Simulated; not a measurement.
# C2Si4Li4Ge, PBEsol: a self-consistent calculation at fixed positions

Program: an electronic-structure code (development build), plane waves with its own PAW datasets. The cell is a crystal's, with a point defect. It was generated, and needn't be a real material.

## Input

Lengths are in Å, energies in eV and positions fractional. Keys for the starting density, mixing and convergence are left out.

```yaml
crystal:
  lattice:
    - [4.882048, -0.01, -0.005256]
    - [-0.01, 4.880009, -0.002272]
    - [-0.009023, -0.003901, 8.407527]
  atoms:
    - { symbol: C, position: [0.019302, 0.49608, 0.22422] }
    - { symbol: C, position: [0.474483, 0.002285, 0.773367] }
    - { symbol: Si, position: [0.24143, 0.510731, 0.059206] }
    - { symbol: Si, position: [0.483691, 0.753298, 0.955689] }
    - { symbol: Si, position: [0.760396, 0.504009, 0.05239] }
    - { symbol: Si, position: [0.491054, 0.256759, 0.939808] }
    - { symbol: Li, position: [0.999405, 0.001187, 0.50246] }
    - { symbol: Li, position: [0.521538, 0.505374, 0.496791] }
    - { symbol: Li, position: [0.51164, 0.999769, 0.205742] }
    - { symbol: Li, position: [0.996978, 0.522238, 0.794201] }
    - { symbol: Ge, position: [0.028934, 0.007542, 0.00502] }
kpoints:
  mp_grid: { grid: [4, 4, 2], shift: [0.0, 0.0, 0.0] }
magnetization:
  spin_polarized: false
scf:
  occupations: { method: fermi_dirac }
  lower_state_search: "off"
hamiltonian:
  pseudopotentials: { kind: paw }
  xc: pbesol
total_charge: -1
basis:
  ecutwfc: 420
```

## Result

- Free energy: -8027.8370 eV per cell, -729.8034 eV per atom (its zero depends on the PAW datasets)
- Energy extrapolated to zero smearing: -8027.7597 eV per cell
- Valence electrons: 51
- k-points at the start of the run: 20
- Spin: not polarised

Electrons near each atom are the smooth valence density's integral over a sphere (radii in Å: C 1.06, Si 1.40, Li 1.40, Ge 1.40). The spheres may overlap, only waves up to 11 Å⁻¹ are summed, and the values aren't ionic charges.

| Atom | Electrons |
|---|---|
| C 1 | 3.72 |
| C 2 | 3.61 |
| Si 3 | 5.05 |
| Si 4 | 4.76 |
| Si 5 | 4.60 |
| Si 6 | 4.67 |
| Li 7 | 2.28 |
| Li 8 | 2.27 |
| Li 9 | 2.72 |
| Li 10 | 2.71 |
| Ge 11 | 12.93 |

Long-wave Fourier components of the smooth valence density, as its integral over the cell times exp(-iG·r), in electrons:

| h k l | d, Å | Re | Im |
|---|---|---|---|
| 0 0 1 | 8.408 | 23.5 | -0.57 |
| 1 0 0 | 4.882 | 7.08 | -2.98 |
| 0 1 0 | 4.880 | 6.85 | -0.04 |
| 1 0 -1 | 4.226 | 7.12 | 1.08 |
| 0 1 -1 | 4.222 | 7.17 | -3.57 |
| 0 1 1 | 4.219 | 7.03 | 3.07 |
| 1 0 1 | 4.218 | 7.46 | -6.53 |
| 0 0 2 | 4.204 | 12.6 | -0.96 |
| 1 -1 0 | 3.458 | 4.52 | -1.78 |
| 1 1 0 | 3.444 | 4.59 | -2.44 |
| 1 -1 -1 | 3.199 | 3.00 | -0.99 |
| 1 -1 1 | 3.197 | 5.70 | -1.36 |
| 1 1 -1 | 3.190 | 4.07 | -1.69 |
| 1 0 -2 | 3.189 | 7.70 | 0.42 |

This state isn't known to be the ground state.
